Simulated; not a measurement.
# O6HfSr2H6, a composed functional: a self-consistent calculation at fixed positions

Program: an electronic-structure code (development build), plane waves with its own PAW datasets. The cell is a known structure type with other elements put in, at an estimated volume. It was generated, and needn't be a real material.

## Input

Lengths are in Å, energies in eV and positions fractional. Keys for the starting density, mixing and convergence are left out.

```yaml
crystal:
  lattice:
    - [3.12653, 1.805103, 4.933883]
    - [-3.12653, 1.805103, 4.933883]
    - [0.0, -3.610206, 4.933883]
  atoms:
    - { symbol: O, position: [0.587, 0.866, 0.29] }
    - { symbol: O, position: [0.29, 0.587, 0.866] }
    - { symbol: O, position: [0.866, 0.29, 0.587] }
    - { symbol: O, position: [0.413, 0.134, 0.71] }
    - { symbol: O, position: [0.71, 0.413, 0.134] }
    - { symbol: O, position: [0.134, 0.71, 0.413] }
    - { symbol: Hf, position: [0.5, 0.5, 0.5] }
    - { symbol: Sr, position: [0.8323, 0.8324, 0.8323] }
    - { symbol: Sr, position: [0.1677, 0.1676, 0.1677] }
    - { symbol: H, position: [0.64, 0.94, 0.37] }
    - { symbol: H, position: [0.37, 0.64, 0.94] }
    - { symbol: H, position: [0.94, 0.37, 0.64] }
    - { symbol: H, position: [0.36, 0.06, 0.63] }
    - { symbol: H, position: [0.63, 0.36, 0.06] }
    - { symbol: H, position: [0.06, 0.63, 0.36] }
kpoints:
  mp_grid: { grid: [4, 4, 4], shift: [0.0, 0.0, 0.0] }
magnetization:
  spin_polarized: false
scf:
  occupations: { method: tetrahedron }
  lower_state_search: "off"
hamiltonian:
  pseudopotentials: { kind: paw }
  xc: { exchange: rpbe, correlation: lyp }
basis:
  ecutwfc: 420
```

## Result

- Free energy: -26346.0997 eV per cell, -1756.4066 eV per atom (its zero depends on the PAW datasets)
- Valence electrons: 88
- k-points at the start of the run: 36
- Spin: not polarised

Electrons near each atom are the smooth valence density's integral over a sphere (radii in Å: O 0.95, Hf 1.40, Sr 1.40, H 0.66). The spheres may overlap, only waves up to 11 Å⁻¹ are summed, and the values aren't ionic charges.

| Atom | Electrons |
|---|---|
| O 1 | 5.84 |
| O 2 | 5.84 |
| O 3 | 5.84 |
| O 4 | 5.84 |
| O 5 | 5.84 |
| O 6 | 5.84 |
| Hf 7 | 24.19 |
| Sr 8 | 8.13 |
| Sr 9 | 8.13 |
| H 10 | 0.93 |
| H 11 | 0.93 |
| H 12 | 0.93 |
| H 13 | 0.93 |
| H 14 | 0.93 |
| H 15 | 0.93 |

Long-wave Fourier components of the smooth valence density, as its integral over the cell times exp(-iG·r), in electrons:

| h k l | d, Å | Re | Im |
|---|---|---|---|
| 0 0 1 | 5.086 | -20.2 | 0.00 |
| 1 0 0 | 5.086 | -20.2 | 0.00 |
| 0 1 0 | 5.086 | -20.2 | 0.00 |
| 1 1 1 | 4.934 | -33.2 | 0.00 |
| 1 1 0 | 4.370 | 17.2 | 0.00 |
| 0 1 1 | 4.370 | 17.2 | 0.00 |
| 1 0 1 | 4.370 | 17.2 | 0.00 |
| 0 1 -1 | 3.127 | 13.5 | 0.00 |
| 1 0 -1 | 3.127 | 13.5 | 0.00 |
| 1 -1 0 | 3.127 | 13.5 | 0.00 |
| 1 1 2 | 3.055 | 9.89 | 0.00 |
| 1 2 1 | 3.055 | 9.88 | 0.00 |
| 2 1 1 | 3.055 | 9.89 | 0.00 |
| 1 1 -1 | 2.663 | -6.35 | 0.00 |

This state isn't known to be the ground state.
